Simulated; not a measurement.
# Dy4Si4, a composed functional +U: a self-consistent calculation at fixed positions

Program: an electronic-structure code (development build), plane waves with its own PAW datasets. The cell is a known structure type with other elements put in, at an estimated volume. It was generated, and needn't be a real material.

## Input

Lengths are in Å, energies in eV and positions fractional. Keys for the starting density, mixing and convergence are left out.

```yaml
crystal:
  lattice:
    - [4.40950116, 0.0, 0.0]
    - [2.20475058, -6.57827909, 0.0]
    - [0.0, 0.0, -6.57827909]
  atoms:
    - { symbol: Dy, position: [0.4461, 0.1078, 0.75] }
    - { symbol: Dy, position: [0.5539, 0.8922, 0.25] }
    - { symbol: Si, position: [0.0966, 0.8068, 0.9435] }
    - { symbol: Si, position: [0.9034, 0.1932, 0.4435] }
    - { symbol: Si, position: [0.9034, 0.1932, 0.0565] }
    - { symbol: Si, position: [0.0966, 0.8068, 0.5565] }
    - { symbol: Dy, position: [0.7264, 0.5472, 0.75] }
    - { symbol: Dy, position: [0.2736, 0.4528, 0.25] }
kpoints:
  mp_grid: { grid: [4, 3, 3], shift: [0.5, 0.0, 0.5] }
magnetization:
  spin_polarized: false
scf:
  occupations: { method: cold, width: 0.0843 }
hamiltonian:
  pseudopotentials: { kind: paw }
  xc:
    exchange: { pbe: { weight: 1.0, kappa: 0.458, mu: 0.1561 } }
    correlation: pbesol
  hubbard:
    projectors: all-electron-ortho-atomic
    sites: [{ species: Dy, l: f, u: 6.04, j: 0.67 }]
basis:
  ecutwfc: 420
```

## Result

- Free energy: -44604.2284 eV per cell, -5575.5286 eV per atom (its zero depends on the PAW datasets)
- Energy extrapolated to zero smearing: -44604.2436 eV per cell
- Valence electrons: 96
- k-points at the start of the run: 18 (the crystal's symmetry wasn't imposed)
- Spin: not polarised

Electrons near each atom are the smooth valence density's integral over a sphere (radii in Å: Dy 1.40, Si 1.40). The spheres may overlap, only waves up to 11 Å⁻¹ are summed, and the values aren't ionic charges.

| Atom | Electrons |
|---|---|
| Dy 1 | 17.95 |
| Dy 2 | 17.95 |
| Si 3 | 3.27 |
| Si 4 | 3.27 |
| Si 5 | 3.28 |
| Si 6 | 3.28 |
| Dy 7 | 17.93 |
| Dy 8 | 17.93 |

Eigenvalues of the Hubbard occupation matrices (for one spin):

- Dy 1 4f: 0.00 0.00 0.92 0.99 0.99 1.00 1.00
- Dy 2 4f: 0.00 0.00 0.92 0.99 0.99 1.00 1.00
- Dy 7 4f: 0.00 0.00 0.93 0.99 0.99 1.00 1.00
- Dy 8 4f: 0.00 0.00 0.93 0.99 0.99 1.00 1.00

Long-wave Fourier components of the smooth valence density, as its integral over the cell times exp(-iG·r), in electrons:

| h k l | d, Å | Re | Im |
|---|---|---|---|
| 0 1 0 | 6.578 | -1.89 | 0.00 |
| 0 1 1 | 4.652 | 7.52 | 0.01 |
| 0 1 -1 | 4.652 | -7.52 | 0.01 |
| 1 0 0 | 4.181 | -26.6 | 0.00 |
| 1 1 0 | 4.181 | -26.6 | 0.00 |
| 1 0 1 | 3.529 | -17.4 | 0.00 |
| 1 0 -1 | 3.529 | 17.4 | 0.00 |
| 1 1 1 | 3.529 | 17.3 | 0.00 |
| 1 1 -1 | 3.529 | -17.3 | 0.00 |
| 0 0 2 | 3.289 | -49.5 | 0.00 |
| 0 2 0 | 3.289 | 23.8 | 0.00 |
| 1 2 0 | 3.110 | -3.84 | 0.00 |
| 1 -1 0 | 3.110 | -3.83 | 0.00 |
| 0 1 2 | 2.942 | 5.48 | 0.00 |

A later search on this cell and these settings reached a state 1.2 meV per atom lower, so the state above isn't the ground state.
